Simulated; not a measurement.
# DyH2, r2SCAN: a self-consistent calculation at fixed positions

Program: an electronic-structure code (development build), plane waves with its own PAW datasets. The cell is strained, with displaced atoms. It was generated, and needn't be a real material.

## Input

Lengths are in Å, energies in eV and positions fractional. Keys for the starting density, mixing and convergence are left out.

```yaml
crystal:
  lattice:
    - [0.027085, 2.531417, 2.561494]
    - [2.514862, -5.0e-05, 2.58863]
    - [2.538659, 2.58235, -0.023847]
  atoms:
    - { symbol: Dy, position: [0.028742, 0.922821, 0.945726] }
    - { symbol: H, position: [0.206902, 0.275664, 0.238788] }
    - { symbol: H, position: [0.742766, 0.664096, 0.839697] }
kpoints:
  mp_grid: { grid: [6, 6, 6], shift: [0.0, 0.0, 0.0] }
magnetization:
  spin_polarized: false
scf:
  occupations: { method: gaussian, width: 0.2647 }
  lower_state_search: standard
hamiltonian:
  pseudopotentials: { kind: paw }
  xc: r2scan
basis:
  ecutwfc: 500
```

## Result

- Free energy: -10647.0063 eV per cell, -3549.0021 eV per atom (its zero depends on the PAW datasets)
- Energy extrapolated to zero smearing: -10646.8587 eV per cell
- Valence electrons: 22
- k-points at the start of the run: 112
- Spin: not polarised

Electrons near each atom are the smooth valence density's integral over a sphere (radii in Å: Dy 1.40, H 0.66). The spheres may overlap, only waves up to 11 Å⁻¹ are summed, and the values aren't ionic charges.

| Atom | Electrons |
|---|---|
| Dy 1 | 17.99 |
| H 2 | 0.74 |
| H 3 | 0.74 |

Long-wave Fourier components of the smooth valence density, as the integral over the cell of the density times exp(-iG·r), in electrons:

| h k l | d, Å | Re | Im |
|---|---|---|---|
| 0 0 1 | 2.984 | 12.4 | 4.08 |
| 1 1 1 | 2.948 | 9.85 | 7.46 |
| 0 1 0 | 2.947 | 10.5 | 5.70 |
| 1 0 0 | 2.906 | 12.3 | -2.17 |
| 1 1 0 | 2.587 | 9.46 | 2.91 |
| 1 0 1 | 2.556 | 9.74 | 1.90 |
| 0 1 1 | 2.513 | 6.08 | 8.21 |
| 0 1 -1 | 1.836 | 8.31 | 1.41 |
| 1 1 2 | 1.810 | 4.98 | 6.21 |
| 1 2 1 | 1.804 | 4.02 | 7.06 |
| 1 0 -1 | 1.801 | 7.29 | -3.43 |
| 2 1 1 | 1.800 | 7.55 | 3.59 |
| 1 -1 0 | 1.774 | 6.54 | -4.57 |
| 1 1 -1 | 1.565 | 5.65 | -0.39 |

This state isn't known to be the ground state. Spin polarisation was switched off, and a magnetic state may lie much lower.
